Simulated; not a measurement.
# Mn2O2, a composed functional: a self-consistent calculation at fixed positions

Program: an electronic-structure code (development build), plane waves with its own PAW datasets. The cell is a known structure type with other elements put in, at an estimated volume. It was generated, and needn't be a real material.

## Input

Lengths are in Å, energies in eV and positions fractional. Keys for the starting density, mixing and convergence are left out.

```yaml
crystal:
  lattice:
    - [2.362557, 1.73524, 0.0]
    - [2.362557, -1.73524, 0.0]
    - [0.857694, 0.0, -5.108931]
  atoms:
    - { symbol: Mn, position: [0.5, 0.0, 0.0], spin: 4.5 }
    - { symbol: Mn, position: [0.0, 0.5, 0.5], spin: 4.5 }
    - { symbol: O, position: [0.42, 0.58, 0.75] }
    - { symbol: O, position: [0.58, 0.42, 0.25] }
kpoints:
  mp_grid: { grid: [6, 6, 4], shift: [0, 0, 0] }
magnetization:
  spin_polarized: true
scf:
  occupations: { method: fermi_dirac }
hamiltonian:
  pseudopotentials: { kind: paw }
  xc: { exchange: pbe, correlation: pbe, exx: { coeff: 0.377 } }
basis:
  ecutwfc: 420
```

## Result

- Free energy: -8932.7924 eV per cell, -2233.1981 eV per atom (its zero depends on the PAW datasets)
- Energy extrapolated to zero smearing: -8932.7924 eV per cell
- Valence electrons: 42
- k-points at the start of the run: 47
- Spin: collinear
- Total spin moment of the cell: about 0.0 μB

Electrons near each atom are the smooth valence density's integral over a sphere (radii in Å: Mn 1.40, O 0.95). The spheres may overlap, only waves up to 11 Å⁻¹ are summed, and the values aren't ionic charges. The spin moments are the program's own, from other spheres that don't overlap.

| Atom | Electrons | Spin moment, μB |
|---|---|---|
| Mn 1 | 14.81 | -3.96 |
| Mn 2 | 14.81 | 3.96 |
| O 3 | 5.88 | 0.00 |
| O 4 | 5.88 | 0.00 |

Long-wave Fourier components of the smooth valence density, as its integral over the cell times exp(-iG·r), in electrons:

| h k l | d, Å | Re | Im |
|---|---|---|---|
| 0 1 0 | 2.783 | -7.72 | 0.00 |
| 1 0 0 | 2.783 | -7.72 | 0.00 |
| 0 0 2 | 2.554 | 10.6 | 0.00 |
| 0 1 1 | 2.553 | 14.8 | 0.00 |
| 1 0 1 | 2.553 | -14.8 | 0.00 |
| 0 1 -1 | 2.349 | 21.2 | 0.00 |
| 1 0 -1 | 2.349 | -21.2 | 0.00 |
| 1 1 0 | 2.330 | -10.1 | 0.00 |
| 0 1 2 | 1.982 | 5.28 | 0.00 |
| 1 0 2 | 1.982 | 5.28 | 0.00 |
| 1 1 2 | 1.884 | -19.9 | 0.00 |
| 0 1 -2 | 1.796 | 4.48 | 0.00 |
| 1 0 -2 | 1.796 | 4.48 | 0.00 |
| 1 -1 0 | 1.735 | -10.5 | 0.00 |

This state isn't known to be the ground state.
